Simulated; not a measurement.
# Tl2B6O2K6, PBE: a self-consistent calculation at fixed positions

Program: an electronic-structure code (development build), plane waves with its own PAW datasets. The cell is a known structure type with other elements put in, then strained and with its atoms displaced. It was generated, and needn't be a real material.

## Input

Lengths are in Å, energies in eV and positions fractional. Keys for the starting density, mixing and convergence are left out.

```yaml
crystal:
  lattice:
    - [6.901651, -0.002039, -0.006194]
    - [-2.431527, 7.12055, -0.005038]
    - [-1.762851, -1.245574, 7.359474]
  atoms:
    - { symbol: Tl, position: [0.036817, 0.641384, 0.69186] }
    - { symbol: Tl, position: [0.959906, 0.369784, 0.310904] }
    - { symbol: B, position: [0.298732, 0.665003, 0.954617] }
    - { symbol: B, position: [0.691156, 0.331959, 0.043553] }
    - { symbol: B, position: [0.206336, 0.683688, 0.443763] }
    - { symbol: B, position: [0.779154, 0.315282, 0.559993] }
    - { symbol: B, position: [0.84149, 0.828975, 0.718217] }
    - { symbol: B, position: [0.165776, 0.178342, 0.282117] }
    - { symbol: O, position: [0.222876, 0.121721, 0.66426] }
    - { symbol: O, position: [0.778856, 0.870019, 0.329226] }
    - { symbol: K, position: [0.508397, 0.992324, 0.755232] }
    - { symbol: K, position: [0.495355, 0.01065, 0.243301] }
    - { symbol: K, position: [0.945081, 0.750681, 0.091824] }
    - { symbol: K, position: [0.050334, 0.239322, 0.905582] }
    - { symbol: K, position: [0.476847, 0.468103, 0.701873] }
    - { symbol: K, position: [0.528623, 0.53796, 0.30217] }
kpoints:
  mp_grid: { grid: [3, 3, 3], shift: [0.0, 0.0, 0.0] }
magnetization:
  spin_polarized: false
scf:
  occupations: { method: fermi_dirac, width: 0.0184 }
  lower_state_search: "off"
hamiltonian:
  pseudopotentials: { kind: paw }
  xc: pbe
basis:
  ecutwfc: 420
```

## Result

- Free energy: -34159.6369 eV per cell, -2134.9773 eV per atom (its zero depends on the PAW datasets)
- Energy extrapolated to zero smearing: -34159.6260 eV per cell
- Valence electrons: 110
- k-points at the start of the run: 14
- Spin: not polarised

Electrons near each atom are the smooth valence density's integral over a sphere (radii in Å: Tl 1.40, B 1.15, O 0.95, K 1.40). The spheres may overlap, only waves up to 11 Å⁻¹ are summed, and the values aren't ionic charges.

| Atom | Electrons |
|---|---|
| Tl 1 | 11.54 |
| Tl 2 | 11.52 |
| B 3 | 2.23 |
| B 4 | 2.22 |
| B 5 | 2.23 |
| B 6 | 2.19 |
| B 7 | 2.17 |
| B 8 | 2.12 |
| O 9 | 5.36 |
| O 10 | 5.37 |
| K 11 | 7.93 |
| K 12 | 7.92 |
| K 13 | 7.91 |
| K 14 | 7.90 |
| K 15 | 7.90 |
| K 16 | 7.91 |

Long-wave Fourier components of the smooth valence density, as its integral over the cell times exp(-iG·r), in electrons:

| h k l | d, Å | Re | Im |
|---|---|---|---|
| 0 0 1 | 7.357 | -6.30 | 0.21 |
| 0 1 0 | 7.019 | -8.00 | 0.82 |
| 1 0 0 | 6.285 | 9.68 | 0.80 |
| 1 -1 0 | 5.809 | -5.84 | -1.39 |
| 1 0 -1 | 5.588 | -10.6 | -0.02 |
| 0 1 -1 | 5.567 | 6.49 | -0.89 |
| 1 -1 -1 | 4.831 | -6.98 | 0.08 |
| 0 1 1 | 4.699 | 4.25 | 0.66 |
| 1 -1 1 | 4.329 | 8.70 | 0.64 |
| 1 0 1 | 4.242 | 17.1 | 0.24 |
| 1 1 0 | 4.029 | -14.0 | 0.17 |
| 1 1 -1 | 4.022 | 7.46 | -0.87 |
| 0 0 2 | 3.678 | -32.0 | 0.20 |
| 1 -2 0 | 3.663 | -15.4 | -0.06 |

This state isn't known to be the ground state.
